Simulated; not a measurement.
# B8Co8Sm4, PBE: a self-consistent calculation at fixed positions

Program: an electronic-structure code (development build), plane waves with its own PAW datasets. The cell is a slab in vacuum. It was generated, and needn't be a real material.

## Input

Lengths are in Å, energies in eV and positions fractional. Keys for the starting density, mixing and convergence are left out.

```yaml
crystal:
  lattice:
    - [3.568887, 0.0, 0.0]
    - [0.037178, 3.603951, 0.0]
    - [0.0, 0.0, 27.833705]
  atoms:
    - { symbol: B, position: [0.7183, 0.705679, 0.105861] }
    - { symbol: B, position: [0.220517, 0.204803, 0.284864] }
    - { symbol: B, position: [0.772952, 0.79133, 0.457314] }
    - { symbol: B, position: [0.247762, 0.271748, 0.631756] }
    - { symbol: B, position: [0.676887, 0.719398, 0.02532] }
    - { symbol: B, position: [0.231876, 0.201043, 0.192512] }
    - { symbol: B, position: [0.737369, 0.714356, 0.370196] }
    - { symbol: B, position: [0.25511, 0.285431, 0.539647] }
    - { symbol: Co, position: [0.221085, 0.711473, 0.149523] }
    - { symbol: Co, position: [0.746087, 0.209624, 0.329184] }
    - { symbol: Co, position: [0.260045, 0.787357, 0.498768] }
    - { symbol: Co, position: [0.791743, 0.290107, 0.669752] }
    - { symbol: Co, position: [0.731489, 0.241212, 0.147157] }
    - { symbol: Co, position: [0.208918, 0.737191, 0.323604] }
    - { symbol: Co, position: [0.750367, 0.242327, 0.499518] }
    - { symbol: Co, position: [0.274877, 0.78993, 0.670578] }
    - { symbol: Sm, position: [0.194, 0.227052, 0.065533] }
    - { symbol: Sm, position: [0.718116, 0.691909, 0.240013] }
    - { symbol: Sm, position: [0.236483, 0.293216, 0.409289] }
    - { symbol: Sm, position: [0.73802, 0.798408, 0.587975] }
kpoints:
  mp_grid: { grid: [5, 5, 1], shift: [0.5, 0.5, 0.0] }
magnetization:
  spin_polarized: false
scf:
  occupations: { method: fermi_dirac }
  lower_state_search: "off"
hamiltonian:
  pseudopotentials: { kind: paw }
  xc: pbe
basis:
  ecutwfc: 420
```

## Result

- Free energy: -75218.6066 eV per cell, -3760.9303 eV per atom (its zero depends on the PAW datasets)
- Energy extrapolated to zero smearing: -75217.0628 eV per cell
- Valence electrons: 224
- k-points at the start of the run: 13
- Spin: not polarised

Electrons near each atom are the smooth valence density's integral over a sphere (radii in Å: B 1.15, Co 1.39, Sm 1.40). The spheres may overlap, only waves up to 11 Å⁻¹ are summed, and the values aren't ionic charges.

| Atom | Electrons |
|---|---|
| B 1 | 2.83 |
| B 2 | 2.80 |
| B 3 | 2.78 |
| B 4 | 2.89 |
| B 5 | 2.25 |
| B 6 | 2.69 |
| B 7 | 2.81 |
| B 8 | 2.77 |
| Co 9 | 17.10 |
| Co 10 | 17.18 |
| Co 11 | 17.16 |
| Co 12 | 16.80 |
| Co 13 | 17.12 |
| Co 14 | 17.20 |
| Co 15 | 17.19 |
| Co 16 | 16.74 |
| Sm 17 | 13.79 |
| Sm 18 | 13.79 |
| Sm 19 | 13.85 |
| Sm 20 | 13.79 |

Long-wave Fourier components of the smooth valence density, as its integral over the cell times exp(-iG·r), in electrons:

| h k l | d, Å | Re | Im |
|---|---|---|---|
| 0 0 1 | 27.834 | -61.0 | -58.1 |
| 0 0 2 | 13.917 | -1.55 | -49.8 |
| 0 0 3 | 9.278 | 7.88 | -9.31 |
| 0 0 4 | 6.958 | -24.8 | 4.39 |
| 0 0 5 | 5.567 | -48.2 | 3.15 |
| 0 0 6 | 4.639 | 68.2 | 11.0 |
| 0 0 7 | 3.976 | -18.2 | -1.95 |
| 0 1 0 | 3.604 | 1.43 | -1.00 |
| 0 1 1 | 3.574 | -8.92 | -0.14 |
| 0 1 -1 | 3.574 | -2.91 | -10.9 |
| 1 0 0 | 3.569 | 5.72 | 0.55 |
| 1 0 1 | 3.540 | -1.73 | -8.52 |
| 1 0 -1 | 3.540 | 3.86 | -3.17 |
| 0 1 2 | 3.489 | 14.4 | -13.3 |

This state isn't known to be the ground state.
